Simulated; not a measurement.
# SeFeLi2Sb2, a composed functional: a self-consistent calculation at fixed positions

Program: an electronic-structure code (development build), plane waves with its own PAW datasets. The cell is a crystal's, with a point defect. It was generated, and needn't be a real material.

## Input

Lengths are in Å, energies in eV and positions fractional. Keys for the starting density, mixing and convergence are left out.

```yaml
crystal:
  lattice:
    - [4.102009, 0.021532, -0.02226]
    - [0.021532, 4.136743, -0.034301]
    - [-0.036325, -0.055972, 6.663702]
  atoms:
    - { symbol: Se, position: [0.002766, 0.985914, 0.964796] }
    - { symbol: Fe, position: [0.464311, 0.542535, 0.007998] }
    - { symbol: Li, position: [0.462628, 0.064977, 0.753685] }
    - { symbol: Li, position: [0.996127, 0.540549, 0.253018] }
    - { symbol: Sb, position: [0.525847, 0.952989, 0.24036] }
    - { symbol: Sb, position: [0.989295, 0.537069, 0.762801] }
kpoints:
  mp_grid: { grid: [3, 3, 2], shift: [0, 0, 0] }
magnetization:
  spin_polarized: false
scf:
  occupations: { method: fermi_dirac, width: 0.0431 }
hamiltonian:
  pseudopotentials: { kind: paw }
  xc:
    exchange: pbe
    correlation: pbe
    exx: { coeff: 0.408, omega: 0.172 }
total_charge: -1
basis:
  ecutwfc: 420
```

## Result

The hybrid ran on the mesh above. Its free energy and density were then corrected to a 5×4×3 mesh, by adding the change that a PBE run showed between the two meshes.

- Free energy: -23327.0790 eV per cell, -3887.8465 eV per atom (its zero depends on the PAW datasets)
- Valence electrons: 69
- k-points at the start of the run: 10
- Spin: not polarised

Electrons near each atom are the smooth valence density's integral over a sphere (radii in Å: Se 1.40, Fe 1.40, Li 1.40, Sb 1.40). The spheres may overlap, only waves up to 11 Å⁻¹ are summed, and the values aren't ionic charges.

| Atom | Electrons |
|---|---|
| Se 1 | 15.55 |
| Fe 2 | 16.16 |
| Li 3 | 3.05 |
| Li 4 | 2.97 |
| Sb 5 | 13.45 |
| Sb 6 | 13.55 |

Long-wave Fourier components of the smooth valence density, as its integral over the cell times exp(-iG·r), in electrons:

| h k l | d, Å | Re | Im |
|---|---|---|---|
| 0 0 1 | 6.663 | 30.9 | 2.32 |
| 0 1 0 | 4.136 | -0.46 | 10.1 |
| 1 0 0 | 4.102 | -0.16 | -1.10 |
| 0 1 -1 | 3.541 | -2.65 | 17.1 |
| 1 0 -1 | 3.510 | -1.93 | -22.0 |
| 0 1 1 | 3.488 | 1.17 | -7.60 |
| 1 0 1 | 3.476 | 0.80 | 16.1 |
| 0 0 2 | 3.331 | -0.42 | 4.25 |
| 1 1 0 | 2.928 | 1.31 | 1.32 |
| 1 -1 0 | 2.897 | 1.48 | 3.91 |
| 1 1 -1 | 2.700 | 21.9 | -1.46 |
| 1 1 1 | 2.661 | 16.8 | 1.91 |
| 1 -1 1 | 2.661 | 25.0 | 5.56 |
| 1 -1 -1 | 2.653 | 11.1 | 2.47 |

This state isn't known to be the ground state.
